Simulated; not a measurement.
# Pb2Ti2O6, r2SCAN: a self-consistent calculation at fixed positions

Program: an electronic-structure code (development build), plane waves with its own PAW datasets. The cell matches entry 9011192 of the Crystallography Open Database, at 1.046 times its volume per atom.

## Input

Lengths are in Å, energies in eV and positions fractional. Keys for the starting density, mixing and convergence are left out.

```yaml
crystal:
  lattice:
    - [3.96412254, 3.96412254, 0.0]
    - [0.0, 3.96412254, 4.21892273]
    - [3.96412254, 0.0, 4.21892273]
  atoms:
    - { symbol: Pb, position: [0.0, 0.0, 0.0] }
    - { symbol: Pb, position: [0.5, 0.5, 0.5] }
    - { symbol: Ti, position: [0.2305, 0.2695, 0.2695] }
    - { symbol: Ti, position: [0.7305, 0.7695, 0.7695] }
    - { symbol: O, position: [0.443, 0.057, 0.057] }
    - { symbol: O, position: [0.943, 0.557, 0.557] }
    - { symbol: O, position: [0.4415, 0.5585, 0.0585] }
    - { symbol: O, position: [0.9415, 0.0585, 0.5585] }
    - { symbol: O, position: [0.4415, 0.0585, 0.5585] }
    - { symbol: O, position: [0.9415, 0.5585, 0.0585] }
kpoints:
  mp_grid: { grid: [4, 4, 4], shift: [0.0, 0.0, 0.0] }
magnetization:
  spin_polarized: true
scf:
  occupations: { method: fermi_dirac }
hamiltonian:
  pseudopotentials: { kind: paw }
  xc: r2scan
basis:
  ecutwfc: 500
```

## Result

- Free energy: -32271.6453 eV per cell, -3227.1645 eV per atom (its zero depends on the PAW datasets)
- Energy extrapolated to zero smearing: -32271.6453 eV per cell
- Valence electrons: 88
- k-points at the start of the run: 13
- Spin: collinear, with every site's spin moment under 0.01 μB

Electrons near each atom are the smooth valence density's integral over a sphere (radii in Å: Pb 1.40, Ti 1.40, O 0.95). The spheres may overlap, only waves up to 11 Å⁻¹ are summed, and the values aren't ionic charges.

| Atom | Electrons |
|---|---|
| Pb 1 | 11.78 |
| Pb 2 | 11.78 |
| Ti 3 | 11.73 |
| Ti 4 | 11.73 |
| O 5 | 5.70 |
| O 6 | 5.70 |
| O 7 | 5.71 |
| O 8 | 5.71 |
| O 9 | 5.71 |
| O 10 | 5.71 |

Long-wave Fourier components of the smooth valence density, as its integral over the cell times exp(-iG·r), in electrons:

| h k l | d, Å | Re | Im |
|---|---|---|---|
| 0 1 1 | 4.219 | -5.37 | 11.4 |
| 1 0 1 | 3.964 | -8.65 | 0.00 |
| 1 1 0 | 3.964 | -8.65 | 0.00 |
| 1 2 1 | 2.889 | 21.1 | 2.42 |
| 1 0 -1 | 2.889 | 21.1 | -2.42 |
| 1 1 2 | 2.889 | 21.1 | 2.42 |
| 1 -1 0 | 2.889 | 21.1 | -2.42 |
| 0 1 -1 | 2.803 | 18.7 | 0.00 |
| 2 1 1 | 2.803 | 18.7 | 0.00 |
| 0 0 2 | 2.335 | 16.4 | -12.1 |
| 0 2 0 | 2.335 | 16.4 | -12.1 |
| 2 0 0 | 2.335 | 16.4 | 12.1 |
| 2 2 2 | 2.335 | 16.4 | -12.1 |
| 0 2 2 | 2.110 | 20.5 | -24.3 |

This state isn't known to be the ground state.
